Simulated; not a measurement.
# Mg4Pt2Zr2, PBE0: a self-consistent calculation at fixed positions

Program: an electronic-structure code (development build), plane waves with its own PAW datasets. The cell is a known structure type with other elements put in, at an estimated volume. It was generated, and needn't be a real material.

## Input

Lengths are in Å, energies in eV and positions fractional. Keys for the starting density, mixing and convergence are left out.

```yaml
crystal:
  lattice:
    - [2.127136, 3.684306, 0.0]
    - [-2.127136, 3.684306, 0.0]
    - [0.0, 0.0, 8.542547]
  atoms:
    - { symbol: Mg, position: [0.33333, 0.33334, 0.5782] }
    - { symbol: Mg, position: [0.66666, 0.66667, 0.0782] }
    - { symbol: Mg, position: [0.33333, 0.33334, 0.9218] }
    - { symbol: Mg, position: [0.66667, 0.66667, 0.4218] }
    - { symbol: Pt, position: [0.33333, 0.33334, 0.25] }
    - { symbol: Pt, position: [0.66666, 0.66667, 0.75] }
    - { symbol: Zr, position: [0.0, 0.0, 0.25] }
    - { symbol: Zr, position: [0.0, 0.0, 0.75] }
kpoints:
  mp_grid: { grid: [3, 3, 1], shift: [0, 0, 0] }
magnetization:
  spin_polarized: false
scf:
  occupations: { method: fermi_dirac }
hamiltonian:
  pseudopotentials: { kind: paw }
  xc: pbe0
basis:
  ecutwfc: 420
```

## Result

The hybrid ran on the mesh above. Its free energy and density were then corrected to a 5×5×2 mesh, by adding the change that a PBE run showed between the two meshes.

- Free energy: -41114.7962 eV per cell, -5139.3495 eV per atom (its zero depends on the PAW datasets)
- Valence electrons: 100
- k-points at the start of the run: 3
- Spin: not polarised

Electrons near each atom are the smooth valence density's integral over a sphere (radii in Å: Mg 1.40, Pt 1.40, Zr 1.40). The spheres may overlap, only waves up to 11 Å⁻¹ are summed, and the values aren't ionic charges.

| Atom | Electrons |
|---|---|
| Mg 1 | 9.28 |
| Mg 2 | 9.28 |
| Mg 3 | 9.28 |
| Mg 4 | 9.28 |
| Pt 5 | 17.55 |
| Pt 6 | 17.55 |
| Zr 7 | 10.58 |
| Zr 8 | 10.58 |

Long-wave Fourier components of the smooth valence density, as its integral over the cell times exp(-iG·r), in electrons:

| h k l | d, Å | Re | Im |
|---|---|---|---|
| 0 0 2 | 4.271 | -26.3 | 0.00 |
| 1 0 0 | 3.684 | -13.8 | 0.00 |
| 0 1 0 | 3.684 | -13.8 | 0.00 |
| 1 1 0 | 3.684 | -13.8 | 0.00 |
| 1 0 1 | 3.383 | -8.60 | 0.00 |
| 1 0 -1 | 3.383 | 8.60 | 0.00 |
| 0 1 1 | 3.383 | -8.60 | 0.00 |
| 0 1 -1 | 3.383 | 8.60 | 0.00 |
| 1 1 1 | 3.383 | 8.60 | 0.00 |
| 1 1 -1 | 3.383 | -8.60 | 0.00 |
| 0 1 2 | 2.790 | -8.29 | 0.00 |
| 0 1 -2 | 2.790 | -8.29 | 0.00 |
| 1 0 2 | 2.790 | -8.29 | 0.00 |
| 1 0 -2 | 2.790 | -8.29 | 0.00 |

This state isn't known to be the ground state.
